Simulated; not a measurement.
# O6H6Y2, a composed functional: a self-consistent calculation at fixed positions

Program: an electronic-structure code (development build), plane waves with its own PAW datasets. The cell is disordered. It was generated, and needn't be a real material.

## Input

Lengths are in Å, energies in eV and positions fractional. Keys for the starting density, mixing and convergence are left out.

```yaml
crystal:
  lattice:
    - [5.082896, -0.089473, 0.672559]
    - [0.590832, 4.804671, 1.297564]
    - [-0.926649, 0.133379, 5.32567]
  atoms:
    - { symbol: O, position: [0.516278, 0.197569, 0.142723] }
    - { symbol: O, position: [0.001565, 0.746782, 0.502435] }
    - { symbol: O, position: [0.235264, 0.704401, 0.16228] }
    - { symbol: O, position: [0.892883, 0.655961, 0.148781] }
    - { symbol: O, position: [0.290458, 0.500361, 0.492875] }
    - { symbol: O, position: [0.483119, 0.321517, 0.800613] }
    - { symbol: H, position: [0.355681, 0.26041, 0.362418] }
    - { symbol: H, position: [0.61729, 0.276612, 0.408694] }
    - { symbol: H, position: [0.673779, 0.501607, 0.462296] }
    - { symbol: H, position: [0.166687, 0.004577, 0.371474] }
    - { symbol: H, position: [0.477827, 0.820104, 0.254099] }
    - { symbol: H, position: [0.722618, 0.924983, 0.180634] }
    - { symbol: "Y", position: [0.003021, 0.225609, 0.92706] }
    - { symbol: "Y", position: [0.537151, 0.842987, 0.695853] }
kpoints:
  mp_grid: { grid: [4, 4, 4], shift: [0.5, 0.0, 0.5] }
magnetization:
  spin_polarized: false
scf:
  occupations: { method: gaussian, width: 0.2297 }
  lower_state_search: "off"
hamiltonian:
  pseudopotentials: { kind: paw }
  xc: { exchange: { rpbe: 0.7, b88: 0.3 }, correlation: pbe }
basis:
  ecutwfc: 420
```

## Result

- Free energy: -11207.3062 eV per cell, -800.5219 eV per atom (its zero depends on the PAW datasets)
- Energy extrapolated to zero smearing: -11207.2421 eV per cell
- Valence electrons: 64
- k-points at the start of the run: 32
- Spin: not polarised

Electrons near each atom are the smooth valence density's integral over a sphere (radii in Å: O 0.95, H 0.66, Y 1.40). The spheres may overlap, only waves up to 11 Å⁻¹ are summed, and the values aren't ionic charges.

| Atom | Electrons |
|---|---|
| O 1 | 5.49 |
| O 2 | 5.39 |
| O 3 | 5.43 |
| O 4 | 5.42 |
| O 5 | 5.41 |
| O 6 | 5.52 |
| H 7 | 0.53 |
| H 8 | 0.56 |
| H 9 | 0.54 |
| H 10 | 0.55 |
| H 11 | 0.53 |
| H 12 | 0.51 |
| Y 13 | 8.58 |
| Y 14 | 8.68 |

Long-wave Fourier components of the smooth valence density, as its integral over the cell times exp(-iG·r), in electrons:

| h k l | d, Å | Re | Im |
|---|---|---|---|
| 0 0 1 | 5.207 | 2.44 | -0.62 |
| 1 0 0 | 5.066 | -3.82 | -4.91 |
| 0 1 0 | 4.787 | -4.29 | 3.44 |
| 0 1 1 | 4.112 | 8.85 | -8.06 |
| 1 0 -1 | 3.784 | 5.18 | 9.57 |
| 1 1 0 | 3.773 | -2.13 | 11.0 |
| 1 0 1 | 3.495 | 0.28 | -2.35 |
| 1 1 1 | 3.302 | 7.51 | -7.40 |
| 1 -1 0 | 3.245 | -2.88 | -2.39 |
| 0 1 -1 | 3.132 | -2.32 | -11.6 |
| 1 -1 -1 | 3.094 | 6.73 | -6.20 |
| 1 1 -1 | 2.857 | -7.14 | -4.58 |
| 0 0 2 | 2.604 | -0.01 | -6.43 |
| 0 1 2 | 2.596 | 7.81 | -1.80 |

This state isn't known to be the ground state.
